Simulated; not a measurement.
# Ni2Sn2, a composed functional: a self-consistent calculation at fixed positions

Program: an electronic-structure code (development build), plane waves with its own PAW datasets. The cell matches entry 9008905 of the Crystallography Open Database, at 0.998 times its volume per atom.

## Input

Lengths are in Å, energies in eV and positions fractional. Keys for the starting density, mixing and convergence are left out.

```yaml
crystal:
  lattice:
    - [2.022352, 3.502816, 0.0]
    - [-2.022352, 3.502816, 0.0]
    - [0.0, 0.0, 5.118829]
  atoms:
    - { symbol: Ni, position: [0.0, 0.0, 0.0] }
    - { symbol: Ni, position: [0.0, 0.0, 0.5] }
    - { symbol: Sn, position: [0.33333, 0.33334, 0.25] }
    - { symbol: Sn, position: [0.66666, 0.66667, 0.75] }
kpoints:
  mp_grid: { grid: [3, 3, 2], shift: [0, 0, 0] }
magnetization:
  spin_polarized: false
scf:
  occupations: { method: gaussian, width: 0.0406 }
hamiltonian:
  pseudopotentials: { kind: paw }
  xc:
    exchange: pbe
    correlation: pbe
    exx: { coeff: 0.106, omega: 0.213 }
basis:
  ecutwfc: 420
```

## Result

The hybrid ran on the mesh above. Its free energy and density were then corrected to a 5×5×4 mesh, by adding the change that a PBE run showed between the two meshes.

- Free energy: -23730.6016 eV per cell, -5932.6504 eV per atom (its zero depends on the PAW datasets)
- Valence electrons: 64
- k-points at the start of the run: 6
- Spin: not polarised

Electrons near each atom are the smooth valence density's integral over a sphere (radii in Å: Ni 1.38, Sn 1.40). The spheres may overlap, only waves up to 11 Å⁻¹ are summed, and the values aren't ionic charges.

| Atom | Electrons |
|---|---|
| Ni 1 | 17.76 |
| Ni 2 | 17.76 |
| Sn 3 | 12.31 |
| Sn 4 | 12.31 |

Long-wave Fourier components of the smooth valence density, as the integral over the cell of the density times exp(-iG·r), in electrons:

| h k l | d, Å | Re | Im |
|---|---|---|---|
| 0 1 0 | 3.503 | 20.0 | 0.00 |
| 1 0 0 | 3.503 | 20.0 | 0.00 |
| 1 1 0 | 3.503 | 20.0 | 0.00 |
| 0 1 1 | 2.891 | -13.6 | 0.00 |
| 0 1 -1 | 2.891 | 13.6 | 0.00 |
| 1 0 1 | 2.891 | -13.6 | 0.00 |
| 1 0 -1 | 2.891 | 13.6 | 0.00 |
| 1 1 1 | 2.891 | 13.6 | 0.00 |
| 1 1 -1 | 2.891 | -13.6 | 0.00 |
| 0 0 2 | 2.559 | 10.9 | 0.00 |
| 0 1 2 | 2.067 | 27.0 | 0.00 |
| 0 1 -2 | 2.067 | 27.0 | 0.00 |
| 1 0 2 | 2.067 | 27.0 | 0.00 |
| 1 0 -2 | 2.067 | 27.0 | 0.00 |

This state isn't known to be the ground state. Spin polarisation was switched off, and a magnetic state may lie much lower.
